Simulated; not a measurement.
# Cr8Ti4, r2SCAN: a self-consistent calculation at fixed positions

Program: an electronic-structure code (development build), plane waves with its own PAW datasets. The cell is a slab in vacuum. It was generated, and needn't be a real material.

## Input

Lengths are in Å, energies in eV and positions fractional. Keys for the starting density, mixing and convergence are left out.

```yaml
crystal:
  lattice:
    - [8.592224, 0.0, 0.0]
    - [4.332763, -8.441606, 0.0]
    - [0.0, 0.0, 19.09638906]
  atoms:
    - { symbol: Cr, position: [0.39989, 0.281784, 0.4545779] }
    - { symbol: Cr, position: [0.205987, 0.76626, 0.44555753] }
    - { symbol: Cr, position: [0.881394, 0.23359, 0.44511033] }
    - { symbol: Cr, position: [0.937598, 0.795885, 0.50053044] }
    - { symbol: Cr, position: [0.091666, 0.325703, 0.50669265] }
    - { symbol: Cr, position: [0.417801, 0.793377, 0.51872657] }
    - { symbol: Cr, position: [0.399203, 0.112646, 0.54995416] }
    - { symbol: Cr, position: [0.169377, 0.518024, 0.47889577] }
    - { symbol: Ti, position: [0.696161, 0.138014, 0.53249574] }
    - { symbol: Ti, position: [0.761564, 0.57247, 0.48947384] }
    - { symbol: Ti, position: [0.546029, 0.433443, 0.49856537] }
    - { symbol: Ti, position: [0.115539, 0.006833, 0.55488967] }
kpoints:
  mp_grid: { grid: [3, 2, 1], shift: [0.5, 0.0, 0.0] }
magnetization:
  spin_polarized: false
scf:
  occupations: { method: fermi_dirac }
  lower_state_search: "off"
hamiltonian:
  pseudopotentials: { kind: paw }
  xc: r2scan
efield:
  axis: 3
  dipole_correction: true
  amplitude: 0.23
basis:
  ecutwfc: 500
```

## Result

- Free energy: -37043.3726 eV per cell, -3086.9477 eV per atom (its zero depends on the PAW datasets)
- Energy extrapolated to zero smearing: -37042.8745 eV per cell
- Valence electrons: 160
- k-points at the start of the run: 4
- Spin: not polarised

Electrons near each atom are the smooth valence density's integral over a sphere (radii in Å: Cr 1.40, Ti 1.40). The spheres may overlap, only waves up to 11 Å⁻¹ are summed, and the values aren't ionic charges.

| Atom | Electrons |
|---|---|
| Cr 1 | 13.41 |
| Cr 2 | 13.11 |
| Cr 3 | 12.92 |
| Cr 4 | 12.96 |
| Cr 5 | 13.22 |
| Cr 6 | 13.07 |
| Cr 7 | 13.01 |
| Cr 8 | 13.40 |
| Ti 9 | 10.70 |
| Ti 10 | 10.51 |
| Ti 11 | 10.77 |
| Ti 12 | 10.51 |

Long-wave Fourier components of the smooth valence density, as its integral over the cell times exp(-iG·r), in electrons:

| h k l | d, Å | Re | Im |
|---|---|---|---|
| 0 0 1 | 19.096 | -154 | -3.15 |
| 0 0 2 | 9.548 | 137 | 5.74 |
| 0 1 0 | 8.442 | -3.89 | -14.9 |
| 0 1 1 | 7.721 | 5.15 | 24.3 |
| 0 1 -1 | 7.721 | 4.68 | 3.21 |
| 1 1 0 | 7.671 | 8.18 | 6.23 |
| 1 0 0 | 7.644 | 4.87 | -22.0 |
| 1 1 1 | 7.118 | -2.95 | -11.7 |
| 1 1 -1 | 7.118 | -11.3 | -0.80 |
| 1 0 1 | 7.097 | -4.97 | 16.4 |
| 1 0 -1 | 7.097 | -4.30 | 24.9 |
| 0 0 3 | 6.365 | -113 | -7.36 |
| 0 1 2 | 6.324 | -8.18 | -30.0 |
| 0 1 -2 | 6.324 | -7.37 | 9.10 |

This state isn't known to be the ground state.
